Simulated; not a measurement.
# Cl2N2Zr2, r2SCAN: a self-consistent calculation at fixed positions

Program: an electronic-structure code (development build), plane waves with its own PAW datasets. The cell is strained, with displaced atoms. It was generated, and needn't be a real material.

## Input

Lengths are in Å, energies in eV and positions fractional. Keys for the starting density, mixing and convergence are left out.

```yaml
crystal:
  lattice:
    - [1.842183, 3.140497, -0.001006]
    - [-1.829425, 3.133131, 0.023616]
    - [-0.067274, -2.057799, 9.633764]
  atoms:
    - { symbol: Cl, position: [0.412153, 0.390044, 0.167617] }
    - { symbol: Cl, position: [0.609052, 0.629535, 0.836795] }
    - { symbol: "N", position: [0.166114, 0.221611, 0.60929] }
    - { symbol: "N", position: [0.825506, 0.770849, 0.387752] }
    - { symbol: Zr, position: [0.084272, 0.061482, 0.338263] }
    - { symbol: Zr, position: [0.87637, 0.924143, 0.651597] }
kpoints:
  mp_grid: { grid: [6, 6, 2], shift: [0.0, 0.0, 0.5] }
magnetization:
  spin_polarized: false
scf:
  occupations: { method: fermi_dirac }
  lower_state_search: "off"
hamiltonian:
  pseudopotentials: { kind: paw }
  xc: r2scan
basis:
  ecutwfc: 500
```

## Result

- Free energy: -11338.0505 eV per cell, -1889.6751 eV per atom (its zero depends on the PAW datasets)
- Energy extrapolated to zero smearing: -11338.0505 eV per cell
- Valence electrons: 48
- k-points at the start of the run: 36
- Spin: not polarised

Electrons near each atom are the smooth valence density's integral over a sphere (radii in Å: Cl 1.28, N 1.02, Zr 1.40). The spheres may overlap, only waves up to 11 Å⁻¹ are summed, and the values aren't ionic charges.

| Atom | Electrons |
|---|---|
| Cl 1 | 6.32 |
| Cl 2 | 6.26 |
| N 3 | 5.00 |
| N 4 | 5.04 |
| Zr 5 | 10.28 |
| Zr 6 | 10.11 |

Long-wave Fourier components of the smooth valence density, as the integral over the cell of the density times exp(-iG·r), in electrons:

| h k l | d, Å | Re | Im |
|---|---|---|---|
| 0 0 1 | 9.640 | -12.9 | -0.53 |
| 0 0 2 | 4.820 | -10.2 | -0.19 |
| 0 0 3 | 3.213 | 8.44 | 1.64 |
| 1 0 0 | 3.153 | 7.16 | 1.70 |
| 0 1 0 | 3.149 | 6.83 | 0.86 |
| 1 1 -1 | 3.116 | 1.79 | 1.49 |
| 1 0 -1 | 3.106 | -5.43 | -0.06 |
| 0 1 -1 | 3.080 | -5.79 | -0.17 |
| 1 1 0 | 3.070 | 1.19 | 0.45 |
| 0 1 1 | 2.914 | -12.5 | -0.15 |
| 1 0 1 | 2.898 | -15.3 | -1.12 |
| 1 1 -2 | 2.870 | -14.0 | -0.44 |
| 1 0 -2 | 2.792 | 2.76 | -0.77 |
| 1 1 1 | 2.766 | 2.14 | -2.59 |

This state isn't known to be the ground state.
